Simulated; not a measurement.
# LuTl3, a composed functional: a self-consistent calculation at fixed positions

Program: an electronic-structure code (development build), plane waves with its own PAW datasets. The cell is strained, with displaced atoms. It was generated, and needn't be a real material.

## Input

Lengths are in Å, energies in eV and positions fractional. Keys for the starting density, mixing and convergence are left out.

```yaml
crystal:
  lattice:
    - [4.573772, 0.005369, 0.025379]
    - [0.005369, 4.549098, 0.067076]
    - [0.025379, 0.067076, 4.519511]
  atoms:
    - { symbol: Lu, position: [0.006837, 0.000148, 0.975689] }
    - { symbol: Tl, position: [0.034992, 0.504023, 0.495382] }
    - { symbol: Tl, position: [0.514425, 0.001975, 0.495384] }
    - { symbol: Tl, position: [0.473902, 0.501811, 0.006617] }
kpoints:
  mp_grid: { grid: [2, 2, 2], shift: [0, 0, 0] }
magnetization:
  spin_polarized: false
scf:
  occupations: { method: methfessel_paxton, width: 0.1274 }
hamiltonian:
  pseudopotentials: { kind: paw }
  xc: { exchange: pbe, correlation: pbe, exx: { coeff: 0.138 } }
basis:
  ecutwfc: 420
```

## Result

The hybrid ran on the mesh above. Its free energy and density were then corrected to a 4×4×4 mesh, by adding the change that a PBE run showed between the two meshes.

- Free energy: -49064.4659 eV per cell, -12266.1165 eV per atom (its zero depends on the PAW datasets)
- Valence electrons: 64
- k-points at the start of the run: 8
- Spin: not polarised

Electrons near each atom are the smooth valence density's integral over a sphere (radii in Å: Lu 1.40, Tl 1.40). The spheres may overlap, only waves up to 11 Å⁻¹ are summed, and the values aren't ionic charges.

| Atom | Electrons |
|---|---|
| Lu 1 | 22.85 |
| Tl 2 | 11.44 |
| Tl 3 | 11.42 |
| Tl 4 | 11.44 |

Long-wave Fourier components of the smooth valence density, as its integral over the cell times exp(-iG·r), in electrons:

| h k l | d, Å | Re | Im |
|---|---|---|---|
| 1 0 0 | 4.574 | 11.0 | -3.69 |
| 0 1 0 | 4.548 | 11.1 | 0.21 |
| 0 0 1 | 4.518 | 10.8 | 2.20 |
| 0 1 1 | 3.253 | 10.2 | 3.01 |
| 1 0 1 | 3.232 | 10.4 | 1.99 |
| 1 1 0 | 3.228 | 10.5 | 2.91 |
| 1 -1 0 | 3.221 | 10.4 | 2.55 |
| 1 0 -1 | 3.196 | 10.3 | -4.03 |
| 0 1 -1 | 3.159 | 10.1 | -3.01 |
| 1 1 1 | 2.663 | 33.6 | 0.65 |
| 1 -1 -1 | 2.639 | 32.9 | -3.72 |
| 1 -1 1 | 2.607 | 32.9 | 1.26 |
| 1 1 -1 | 2.591 | 32.2 | -4.25 |
| 2 0 0 | 2.287 | 27.8 | -2.60 |

This state isn't known to be the ground state.
